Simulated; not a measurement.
# AsAg, PBE with spin-orbit coupling: a self-consistent calculation at fixed positions

Program: an electronic-structure code (development build), plane waves with its own PAW datasets. The cell is a known structure type with other elements put in, at an estimated volume. It was generated, and needn't be a real material.

## Input

Lengths are in Å, energies in eV and positions fractional. Keys for the starting density, mixing and convergence are left out.

```yaml
crystal:
  lattice:
    - [4.160821, 0.0, 0.0]
    - [0.0, 4.160821, 0.0]
    - [0.0, 0.0, 4.160821]
  atoms:
    - { symbol: As, position: [0.0, 0.0, 0.0] }
    - { symbol: Ag, position: [0.5, 0.5, 0.5] }
kpoints:
  mp_grid: { grid: [4, 4, 4], shift: [0.0, 0.0, 0.0] }
magnetization:
  noncollinear: true
  spin_orbit: true
scf:
  occupations: { method: fermi_dirac }
hamiltonian:
  pseudopotentials: { kind: paw_fr }
  xc: pbe
basis:
  ecutwfc: 420
```

## Result

- Free energy: -12446.5125 eV per cell, -6223.2562 eV per atom (its zero depends on the PAW datasets)
- Energy extrapolated to zero smearing: -12446.4939 eV per cell
- Valence electrons: 34
- k-points at the start of the run: 10
- Spin: spinor wavefunctions, with every site's spin moment under 0.01 μB

Electrons near each atom are the smooth valence density's integral over a sphere (radii in Å: As 1.40, Ag 1.40). The spheres may overlap, only waves up to 11 Å⁻¹ are summed, and the values aren't ionic charges.

| Atom | Electrons |
|---|---|
| As 1 | 13.41 |
| Ag 2 | 17.65 |

Long-wave Fourier components of the smooth valence density, as its integral over the cell times exp(-iG·r), in electrons:

| h k l | d, Å | Re | Im |
|---|---|---|---|
| 0 0 1 | 4.161 | -3.29 | 0.00 |
| 0 1 0 | 4.161 | -3.29 | 0.00 |
| 1 0 0 | 4.161 | -3.29 | 0.00 |
| 0 1 1 | 2.942 | 22.2 | 0.00 |
| 0 1 -1 | 2.942 | 22.2 | 0.00 |
| 1 0 1 | 2.942 | 22.2 | 0.00 |
| 1 0 -1 | 2.942 | 22.2 | 0.00 |
| 1 1 0 | 2.942 | 22.2 | 0.00 |
| 1 -1 0 | 2.942 | 22.2 | 0.00 |
| 1 1 1 | 2.402 | -2.07 | 0.00 |
| 1 1 -1 | 2.402 | -2.07 | 0.00 |
| 1 -1 1 | 2.402 | -2.07 | 0.00 |
| 1 -1 -1 | 2.402 | -2.07 | 0.00 |
| 0 0 2 | 2.080 | 16.4 | 0.00 |

This state isn't known to be the ground state.
